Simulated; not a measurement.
# O7Be4Bi, a composed functional: a self-consistent calculation at fixed positions

Program: an electronic-structure code (development build), plane waves with its own PAW datasets. The cell is a slab in vacuum. It was generated, and needn't be a real material.

## Input

Lengths are in Å, energies in eV and positions fractional. Keys for the starting density, mixing and convergence are left out.

```yaml
crystal:
  lattice:
    - [5.325919, 0.0, 0.0]
    - [-2.389394, 4.692488, 0.0]
    - [0.0, 0.0, 19.73158922]
  atoms:
    - { symbol: O, position: [0.861258, 0.156526, 0.45869012] }
    - { symbol: O, position: [0.547357, 0.040673, 0.56813294] }
    - { symbol: O, position: [0.058591, 0.516262, 0.56897754] }
    - { symbol: O, position: [0.860918, 0.676256, 0.46145154] }
    - { symbol: O, position: [0.347709, 0.164487, 0.45838439] }
    - { symbol: O, position: [0.356539, 0.671661, 0.45924499] }
    - { symbol: O, position: [0.037776, 0.018158, 0.56921868] }
    - { symbol: Be, position: [0.70427, 0.831899, 0.43494282] }
    - { symbol: Be, position: [0.695243, 0.306577, 0.43476627] }
    - { symbol: Be, position: [0.189061, 0.307985, 0.43078132] }
    - { symbol: Be, position: [0.875291, 0.18721, 0.54376679] }
    - { symbol: Bi, position: [0.210269, 0.848411, 0.51319807] }
kpoints:
  mp_grid: { grid: [4, 4, 1], shift: [0.0, 0.5, 0.0] }
magnetization:
  spin_polarized: false
scf:
  occupations: { method: fermi_dirac }
  lower_state_search: "off"
hamiltonian:
  pseudopotentials: { kind: paw }
  xc: { exchange: r2scan, correlation: pbe }
efield:
  axis: 3
  dipole_correction: true
basis:
  ecutwfc: 500
```

## Result

- Free energy: -16759.0249 eV per cell, -1396.5854 eV per atom (its zero depends on the PAW datasets)
- Energy extrapolated to zero smearing: -16758.9595 eV per cell
- Valence electrons: 65
- k-points at the start of the run: 8
- Spin: not polarised

Electrons near each atom are the smooth valence density's integral over a sphere (radii in Å: O 0.95, Be 1.31, Bi 1.40). The spheres may overlap, only waves up to 11 Å⁻¹ are summed, and the values aren't ionic charges.

| Atom | Electrons |
|---|---|
| O 1 | 5.99 |
| O 2 | 5.73 |
| O 3 | 5.74 |
| O 4 | 5.93 |
| O 5 | 6.04 |
| O 6 | 5.96 |
| O 7 | 5.76 |
| Be 8 | 4.09 |
| Be 9 | 3.45 |
| Be 10 | 3.84 |
| Be 11 | 4.55 |
| Bi 12 | 14.64 |

Long-wave Fourier components of the smooth valence density, as its integral over the cell times exp(-iG·r), in electrons:

| h k l | d, Å | Re | Im |
|---|---|---|---|
| 0 0 1 | 19.732 | -61.1 | 1.17 |
| 0 0 2 | 9.866 | 50.6 | -1.65 |
| 0 0 3 | 6.577 | -35.7 | 0.88 |
| 0 0 4 | 4.933 | 19.7 | 1.34 |
| 1 0 0 | 4.746 | 8.79 | -11.0 |
| 0 1 0 | 4.692 | 12.5 | 6.08 |
| 1 0 1 | 4.614 | -6.70 | 13.3 |
| 1 0 -1 | 4.614 | -9.68 | 8.08 |
| 0 1 1 | 4.565 | -12.0 | -3.59 |
| 0 1 -1 | 4.565 | -11.6 | -8.82 |
| 1 -1 0 | 4.515 | -11.1 | -5.33 |
| 1 -1 1 | 4.401 | 10.9 | 2.22 |
| 1 -1 -1 | 4.401 | 10.2 | 8.62 |
| 1 0 2 | 4.277 | 3.80 | -14.5 |

This state isn't known to be the ground state.
